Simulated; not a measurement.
# CsCdCl3, r2SCAN: a self-consistent calculation at fixed positions

Program: an electronic-structure code (development build), plane waves with its own PAW datasets. The cell is a known structure type with other elements put in, at an estimated volume. It was generated, and needn't be a real material.

## Input

Lengths are in Å, energies in eV and positions fractional. Keys for the starting density, mixing and convergence are left out.

```yaml
crystal:
  lattice:
    - [5.475069, 0.0, 0.0]
    - [0.0, 5.475069, 0.0]
    - [0.0, 0.0, 5.475069]
  atoms:
    - { symbol: Cs, position: [0.0, 0.0, 0.0] }
    - { symbol: Cd, position: [0.5, 0.5, 0.5] }
    - { symbol: Cl, position: [0.0, 0.5, 0.5] }
    - { symbol: Cl, position: [0.5, 0.0, 0.5] }
    - { symbol: Cl, position: [0.5, 0.5, 0.0] }
kpoints:
  mp_grid: { grid: [4, 4, 4], shift: [0.0, 0.0, 0.0] }
magnetization:
  spin_polarized: false
scf:
  occupations: { method: fermi_dirac }
  lower_state_search: "off"
hamiltonian:
  pseudopotentials: { kind: paw }
  xc: r2scan
basis:
  ecutwfc: 500
```

## Result

- Free energy: -17213.4230 eV per cell, -3442.6846 eV per atom (its zero depends on the PAW datasets)
- Energy extrapolated to zero smearing: -17213.4230 eV per cell
- Valence electrons: 50
- k-points at the start of the run: 10
- Spin: not polarised

Electrons near each atom are the smooth valence density's integral over a sphere (radii in Å: Cs 1.40, Cd 1.40, Cl 1.28). The spheres may overlap, only waves up to 11 Å⁻¹ are summed, and the values aren't ionic charges.

| Atom | Electrons |
|---|---|
| Cs 1 | 6.67 |
| Cd 2 | 18.40 |
| Cl 3 | 6.20 |
| Cl 4 | 6.20 |
| Cl 5 | 6.20 |

Long-wave Fourier components of the smooth valence density, as its integral over the cell times exp(-iG·r), in electrons:

| h k l | d, Å | Re | Im |
|---|---|---|---|
| 0 0 1 | 5.475 | -16.9 | 0.00 |
| 0 1 0 | 5.475 | -16.9 | 0.00 |
| 1 0 0 | 5.475 | -16.9 | 0.00 |
| 0 1 1 | 3.872 | 15.1 | 0.00 |
| 0 1 -1 | 3.872 | 15.1 | 0.00 |
| 1 0 1 | 3.872 | 15.1 | 0.00 |
| 1 0 -1 | 3.872 | 15.1 | 0.00 |
| 1 1 0 | 3.872 | 15.1 | 0.00 |
| 1 -1 0 | 3.872 | 15.1 | 0.00 |
| 1 1 1 | 3.161 | 0.82 | 0.00 |
| 1 1 -1 | 3.161 | 0.82 | 0.00 |
| 1 -1 1 | 3.161 | 0.82 | 0.00 |
| 1 -1 -1 | 3.161 | 0.82 | 0.00 |
| 0 0 2 | 2.737 | 24.1 | 0.00 |

This state isn't known to be the ground state.
